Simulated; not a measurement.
# Ca, PBE0: a self-consistent calculation at fixed positions

Program: an electronic-structure code (development build), plane waves with its own PAW datasets. The cell is a known structure type with other elements put in, at an estimated volume. It was generated, and needn't be a real material.

## Input

Lengths are in Å, energies in eV and positions fractional. Keys for the starting density, mixing and convergence are left out.

```yaml
crystal:
  lattice:
    - [0.0, 2.406128, 2.406128]
    - [2.406128, 0.0, 2.406128]
    - [2.406128, 2.406128, 0.0]
  atoms:
    - { symbol: Ca, position: [0.0, 0.0, 0.0] }
kpoints:
  mp_grid: { grid: [4, 4, 4], shift: [0, 0, 0] }
magnetization:
  spin_polarized: false
scf:
  occupations: { method: fermi_dirac }
hamiltonian:
  pseudopotentials: { kind: paw }
  xc: pbe0
basis:
  ecutwfc: 420
```

## Result

The hybrid ran on the mesh above. Its free energy and density were then corrected to a 6×6×6 mesh, by adding the change that a PBE run showed between the two meshes.

- Free energy: -1817.3041 eV per cell, -1817.3041 eV per atom (its zero depends on the PAW datasets)
- Valence electrons: 10
- k-points at the start of the run: 8
- Spin: not polarised

Electrons near each atom are the smooth valence density's integral over a sphere (radii in Å: Ca 1.40). The spheres may overlap, only waves up to 11 Å⁻¹ are summed, and the values aren't ionic charges.

| Atom | Electrons |
|---|---|
| Ca 1 | 8.54 |

Long-wave Fourier components of the smooth valence density, as its integral over the cell times exp(-iG·r), in electrons:

| h k l | d, Å | Re | Im |
|---|---|---|---|
| 0 0 1 | 2.778 | 5.14 | 0.00 |
| 0 1 0 | 2.778 | 5.14 | 0.00 |
| 1 0 0 | 2.778 | 5.14 | 0.00 |
| 1 1 1 | 2.778 | 5.14 | 0.00 |
| 0 1 1 | 2.406 | 4.64 | 0.00 |
| 1 0 1 | 2.406 | 4.64 | 0.00 |
| 1 1 0 | 2.406 | 4.64 | 0.00 |
| 0 1 -1 | 1.701 | 2.71 | 0.00 |
| 1 0 -1 | 1.701 | 2.71 | 0.00 |
| 1 1 2 | 1.701 | 2.71 | 0.00 |
| 1 -1 0 | 1.701 | 2.71 | 0.00 |
| 1 2 1 | 1.701 | 2.71 | 0.00 |
| 2 1 1 | 1.701 | 2.71 | 0.00 |
| 0 1 2 | 1.451 | 1.83 | 0.00 |

This state isn't known to be the ground state.
